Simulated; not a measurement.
# Cr3BeTi2, PBE: a self-consistent calculation at fixed positions

Program: an electronic-structure code (development build), plane waves with its own PAW datasets. The cell is a crystal's, with a point defect. It was generated, and needn't be a real material.

## Input

Lengths are in Å, energies in eV and positions fractional. Keys for the starting density, mixing and convergence are left out.

```yaml
crystal:
  lattice:
    - [0.076802, 3.408238, 3.432855]
    - [3.4227, 0.086767, 3.422889]
    - [3.462297, 3.43787, 0.047169]
  atoms:
    - { symbol: Cr, position: [0.636253, 0.666246, 0.602226] }
    - { symbol: Cr, position: [0.152786, 0.627265, 0.599662] }
    - { symbol: Cr, position: [0.593489, 0.631927, 0.117924] }
    - { symbol: Be, position: [0.609436, 0.103489, 0.630402] }
    - { symbol: Ti, position: [0.033544, 0.969086, 0.996014] }
    - { symbol: Ti, position: [0.250609, 0.262141, 0.250915] }
kpoints:
  mp_grid: { grid: [5, 5, 5], shift: [0.0, 0.0, 0.5] }
magnetization:
  spin_polarized: false
scf:
  occupations: { method: fermi_dirac }
  lower_state_search: "off"
hamiltonian:
  pseudopotentials: { kind: paw }
  xc: pbe
basis:
  ecutwfc: 420
```

## Result

- Free energy: -15224.9153 eV per cell, -2537.4859 eV per atom (its zero depends on the PAW datasets)
- Energy extrapolated to zero smearing: -15224.7965 eV per cell
- Valence electrons: 68
- k-points at the start of the run: 63
- Spin: not polarised

Electrons near each atom are the smooth valence density's integral over a sphere (radii in Å: Cr 1.40, Be 1.31, Ti 1.40). The spheres may overlap, only waves up to 11 Å⁻¹ are summed, and the values aren't ionic charges.

| Atom | Electrons |
|---|---|
| Cr 1 | 13.93 |
| Cr 2 | 13.94 |
| Cr 3 | 13.97 |
| Be 4 | 2.41 |
| Ti 5 | 11.07 |
| Ti 6 | 11.00 |

Long-wave Fourier components of the smooth valence density, as its integral over the cell times exp(-iG·r), in electrons:

| h k l | d, Å | Re | Im |
|---|---|---|---|
| 1 1 1 | 4.002 | 4.06 | -2.58 |
| 0 0 1 | 3.929 | -1.57 | -2.20 |
| 1 0 0 | 3.884 | -2.31 | -4.60 |
| 0 1 0 | 3.868 | -11.7 | 17.7 |
| 1 1 0 | 3.404 | -0.01 | -8.34 |
| 0 1 1 | 3.402 | 0.03 | -6.72 |
| 1 0 1 | 3.378 | -1.65 | 7.60 |
| 1 1 2 | 2.439 | 4.55 | -0.80 |
| 1 2 1 | 2.419 | 20.1 | 4.46 |
| 2 1 1 | 2.418 | 3.98 | 5.09 |
| 1 0 -1 | 2.394 | 4.47 | -1.61 |
| 0 1 -1 | 2.378 | 18.4 | -3.21 |
| 1 -1 0 | 2.357 | 18.3 | 2.72 |
| 1 2 2 | 2.079 | 7.65 | -9.48 |

This state isn't known to be the ground state.
